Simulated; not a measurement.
# S2TbRb, r2SCAN: a self-consistent calculation at fixed positions

Program: an electronic-structure code (development build), plane waves with its own PAW datasets. The cell is a slab in vacuum. It was generated, and needn't be a real material.

## Input

Lengths are in Å, energies in eV and positions fractional. Keys for the starting density, mixing and convergence are left out.

```yaml
crystal:
  lattice:
    - [4.011017, 0.0, 0.0]
    - [-1.702378, 7.574642, 0.0]
    - [0.0, 0.0, 19.59418019]
  atoms:
    - { symbol: S, position: [0.900531, 0.754159, 0.52640844] }
    - { symbol: S, position: [0.728446, 0.315648, 0.43380228] }
    - { symbol: Tb, position: [0.338739, 0.548474, 0.48484235] }
    - { symbol: Rb, position: [0.555982, 0.069119, 0.56619772] }
kpoints:
  mp_grid: { grid: [5, 3, 1], shift: [0.0, 0.0, 0.0] }
magnetization:
  spin_polarized: false
scf:
  occupations: { method: methfessel_paxton, width: 0.0136 }
hamiltonian:
  pseudopotentials: { kind: paw }
  xc: r2scan
efield:
  axis: 3
  dipole_correction: true
basis:
  ecutwfc: 500
```

## Result

- Free energy: -15045.9633 eV per cell, -3761.4908 eV per atom (its zero depends on the PAW datasets)
- Energy extrapolated to zero smearing: -15045.9633 eV per cell
- Valence electrons: 40
- k-points at the start of the run: 8
- Spin: not polarised

Electrons near each atom are the smooth valence density's integral over a sphere (radii in Å: S 1.32, Tb 1.40, Rb 1.40). The spheres may overlap, only waves up to 11 Å⁻¹ are summed, and the values aren't ionic charges.

| Atom | Electrons |
|---|---|
| S 1 | 5.37 |
| S 2 | 5.19 |
| Tb 3 | 16.69 |
| Rb 4 | 7.47 |

Long-wave Fourier components of the smooth valence density, as the integral over the cell of the density times exp(-iG·r), in electrons:

| h k l | d, Å | Re | Im |
|---|---|---|---|
| 0 0 1 | 19.594 | -37.9 | 0.20 |
| 0 0 2 | 9.797 | 32.2 | -0.21 |
| 0 1 0 | 7.575 | -11.3 | 2.39 |
| 0 1 1 | 7.065 | 10.2 | 2.15 |
| 0 1 -1 | 7.065 | 12.9 | -8.04 |
| 0 0 3 | 6.531 | -24.6 | -0.13 |
| 0 1 2 | 5.992 | -9.68 | -4.72 |
| 0 1 -2 | 5.992 | -14.3 | 13.5 |
| 0 1 3 | 4.946 | 9.89 | 5.25 |
| 0 1 -3 | 4.946 | 15.2 | -17.6 |
| 0 0 4 | 4.899 | 16.8 | 0.89 |
| 0 1 4 | 4.113 | -10.5 | -4.28 |
| 0 1 -4 | 4.113 | -15.2 | 19.4 |
| 0 0 5 | 3.919 | -10.4 | -2.02 |

This state isn't known to be the ground state. Spin polarisation was switched off, and a magnetic state may lie much lower.
